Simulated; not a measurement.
# Fe4Si4, r2SCANh: a self-consistent calculation at fixed positions

Program: an electronic-structure code (development build), plane waves with its own PAW datasets. The cell is a known structure type with other elements put in, at an estimated volume. It was generated, and needn't be a real material.

## Input

Lengths are in Å, energies in eV and positions fractional. Keys for the starting density, mixing and convergence are left out.

```yaml
crystal:
  lattice:
    - [4.646856, 0.0, 0.0]
    - [0.0, 4.646856, 0.0]
    - [0.0, 0.0, 4.646856]
  atoms:
    - { symbol: Fe, position: [0.14, 0.14, 0.14] }
    - { symbol: Fe, position: [0.36, 0.86, 0.64] }
    - { symbol: Fe, position: [0.64, 0.36, 0.86] }
    - { symbol: Fe, position: [0.86, 0.64, 0.36] }
    - { symbol: Si, position: [0.84, 0.84, 0.84] }
    - { symbol: Si, position: [0.66, 0.16, 0.34] }
    - { symbol: Si, position: [0.34, 0.66, 0.16] }
    - { symbol: Si, position: [0.16, 0.34, 0.66] }
kpoints:
  mp_grid: { grid: [2, 2, 2], shift: [0, 0, 0] }
magnetization:
  spin_polarized: false
scf:
  occupations: { method: fermi_dirac }
hamiltonian:
  pseudopotentials: { kind: paw }
  xc: r2scanh
basis:
  ecutwfc: 500
```

## Result

The hybrid ran on the mesh above. Its free energy and density were then corrected to a 4×4×4 mesh, by adding the change that an r2SCAN run showed between the two meshes.

- Free energy: -20494.6240 eV per cell, -2561.8280 eV per atom (its zero depends on the PAW datasets)
- Valence electrons: 80
- k-points at the start of the run: 4
- Spin: not polarised

Electrons near each atom are the smooth valence density's integral over a sphere (radii in Å: Fe 1.40, Si 1.40). The spheres may overlap, only waves up to 11 Å⁻¹ are summed, and the values aren't ionic charges.

| Atom | Electrons |
|---|---|
| Fe 1 | 16.06 |
| Fe 2 | 16.06 |
| Fe 3 | 16.06 |
| Fe 4 | 16.06 |
| Si 5 | 3.60 |
| Si 6 | 3.60 |
| Si 7 | 3.60 |
| Si 8 | 3.60 |

Long-wave Fourier components of the smooth valence density, as its integral over the cell times exp(-iG·r), in electrons:

| h k l | d, Å | Re | Im |
|---|---|---|---|
| 0 1 1 | 3.286 | 0.00 | -21.4 |
| 0 1 -1 | 3.286 | 0.00 | -21.4 |
| 1 0 1 | 3.286 | 0.00 | -21.4 |
| 1 0 -1 | 3.286 | 0.00 | 21.4 |
| 1 1 0 | 3.286 | 0.00 | -21.4 |
| 1 -1 0 | 3.286 | 0.00 | -21.4 |
| 1 1 1 | 2.683 | 11.5 | 17.8 |
| 1 1 -1 | 2.683 | 11.5 | -17.8 |
| 1 -1 1 | 2.683 | 11.5 | -17.8 |
| 1 -1 -1 | 2.683 | 11.5 | 17.8 |
| 0 0 2 | 2.323 | -7.67 | 0.00 |
| 0 2 0 | 2.323 | -7.67 | 0.00 |
| 2 0 0 | 2.323 | -7.67 | 0.00 |
| 0 1 2 | 2.078 | 0.00 | -21.6 |

This state isn't known to be the ground state.
